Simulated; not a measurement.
# La2Au2Ge2, r2SCAN: a self-consistent calculation at fixed positions

Program: an electronic-structure code (development build), plane waves with its own PAW datasets. The cell is a known structure type with other elements put in, at an estimated volume. It was generated, and needn't be a real material.

## Input

Lengths are in Å, energies in eV and positions fractional. Keys for the starting density, mixing and convergence are left out.

```yaml
crystal:
  lattice:
    - [-2.297814, 3.681197, 3.935899]
    - [4.595628, 0.0, 0.0]
    - [2.297814, 3.681197, -3.935899]
  atoms:
    - { symbol: La, position: [0.2064, 0.7064, 0.7936] }
    - { symbol: La, position: [0.62735, 0.62735, 0.37265] }
    - { symbol: Au, position: [0.21675, 0.00243, 0.21189] }
    - { symbol: Au, position: [0.78811, 0.00243, 0.78325] }
    - { symbol: Ge, position: [0.64588, 0.33353, 0.97882] }
    - { symbol: Ge, position: [0.02118, 0.33353, 0.35412] }
kpoints:
  mp_grid: { grid: [4, 5, 4], shift: [0.0, 0.0, 0.0] }
magnetization:
  spin_polarized: false
scf:
  occupations: { method: fermi_dirac }
  lower_state_search: "off"
hamiltonian:
  pseudopotentials: { kind: paw }
  xc: r2scan
basis:
  ecutwfc: 500
```

## Result

- Free energy: -47467.3329 eV per cell, -7911.2222 eV per atom (its zero depends on the PAW datasets)
- Energy extrapolated to zero smearing: -47467.2810 eV per cell
- Valence electrons: 88
- k-points at the start of the run: 27
- Spin: not polarised

Electrons near each atom are the smooth valence density's integral over a sphere (radii in Å: La 1.40, Au 1.40, Ge 1.40). The spheres may overlap, only waves up to 11 Å⁻¹ are summed, and the values aren't ionic charges.

| Atom | Electrons |
|---|---|
| La 1 | 8.18 |
| La 2 | 8.27 |
| Au 3 | 18.00 |
| Au 4 | 18.00 |
| Ge 5 | 13.03 |
| Ge 6 | 13.03 |

Long-wave Fourier components of the smooth valence density, as the integral over the cell of the density times exp(-iG·r), in electrons:

| h k l | d, Å | Re | Im |
|---|---|---|---|
| 0 0 1 | 5.377 | 8.61 | -6.12 |
| 1 0 0 | 5.377 | 8.61 | 6.12 |
| 0 1 0 | 3.969 | 11.8 | -9.86 |
| 1 -1 -1 | 3.969 | 11.8 | -9.86 |
| 1 0 -1 | 3.936 | 12.3 | 9.48 |
| 0 1 1 | 3.898 | -2.11 | 0.00 |
| 1 -1 0 | 3.898 | -2.11 | 0.00 |
| 1 0 1 | 3.681 | -29.1 | 0.00 |
| 0 1 -1 | 2.770 | 11.1 | -7.87 |
| 1 1 0 | 2.770 | 11.1 | -7.87 |
| 1 -1 -2 | 2.770 | 11.1 | -7.87 |
| 2 -1 -1 | 2.770 | 11.1 | -7.87 |
| 0 1 2 | 2.699 | -15.7 | -16.8 |
| 1 1 1 | 2.699 | -15.7 | 16.8 |

This state isn't known to be the ground state.
